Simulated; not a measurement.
# Na4Cl4, a composed functional: a self-consistent calculation at fixed positions

Program: an electronic-structure code (development build), plane waves with its own PAW datasets. The cell is a known structure type with other elements put in, then strained and with its atoms displaced. It was generated, and needn't be a real material.

## Input

Lengths are in Å, energies in eV and positions fractional. Keys for the starting density, mixing and convergence are left out.

```yaml
crystal:
  lattice:
    - [4.170996, -0.104122, -0.06012]
    - [-0.177473, 7.085216, 0.151428]
    - [-0.037112, -2.284013, 6.511052]
  atoms:
    - { symbol: Na, position: [0.020008, 0.817067, 0.249246] }
    - { symbol: Na, position: [0.504522, 0.774285, 0.752199] }
    - { symbol: Na, position: [0.966509, 0.264432, 0.792663] }
    - { symbol: Na, position: [0.512135, 0.24332, 0.243233] }
    - { symbol: Cl, position: [0.541202, 0.490824, 0.999304] }
    - { symbol: Cl, position: [0.069905, 0.507094, 0.547058] }
    - { symbol: Cl, position: [0.017665, 0.985685, 0.992682] }
    - { symbol: Cl, position: [0.507098, 0.974046, 0.500289] }
kpoints:
  mp_grid: { grid: [3, 2, 2], shift: [0, 0, 0] }
magnetization:
  spin_polarized: false
scf:
  occupations: { method: fermi_dirac }
hamiltonian:
  pseudopotentials: { kind: paw }
  xc:
    exchange: pbe
    correlation: pbe
    exx: { coeff: 0.179, omega: 0.251 }
basis:
  ecutwfc: 420
```

## Result

The hybrid ran on the mesh above. Its free energy and density were then corrected to a 4×3×3 mesh, by adding the change that a PBE run showed between the two meshes.

- Free energy: -10280.1476 eV per cell, -1285.0184 eV per atom (its zero depends on the PAW datasets)
- Valence electrons: 64
- k-points at the start of the run: 8
- Spin: not polarised

Electrons near each atom are the smooth valence density's integral over a sphere (radii in Å: Na 1.40, Cl 1.28). The spheres may overlap, only waves up to 11 Å⁻¹ are summed, and the values aren't ionic charges.

| Atom | Electrons |
|---|---|
| Na 1 | 8.32 |
| Na 2 | 8.30 |
| Na 3 | 8.25 |
| Na 4 | 8.17 |
| Cl 5 | 6.25 |
| Cl 6 | 6.24 |
| Cl 7 | 6.28 |
| Cl 8 | 6.26 |

Long-wave Fourier components of the smooth valence density, as its integral over the cell times exp(-iG·r), in electrons:

| h k l | d, Å | Re | Im |
|---|---|---|---|
| 0 1 0 | 6.728 | 3.96 | 0.75 |
| 0 0 1 | 6.556 | 2.85 | 1.90 |
| 0 1 -1 | 5.659 | 0.64 | 1.23 |
| 1 0 0 | 4.166 | -0.54 | 0.19 |
| 0 1 1 | 4.100 | -1.21 | -7.14 |
| 1 -1 0 | 3.635 | -1.63 | 0.35 |
| 1 0 -1 | 3.561 | 3.60 | 1.72 |
| 1 0 1 | 3.473 | 0.75 | 3.54 |
| 0 2 -1 | 3.463 | -3.30 | 0.89 |
| 1 1 0 | 3.456 | 3.90 | -0.34 |
| 1 -1 1 | 3.393 | -12.0 | -8.08 |
| 0 1 -2 | 3.392 | -5.91 | -1.71 |
| 0 2 0 | 3.364 | -8.72 | 10.2 |
| 1 1 -1 | 3.318 | -9.86 | 1.32 |

This state isn't known to be the ground state.
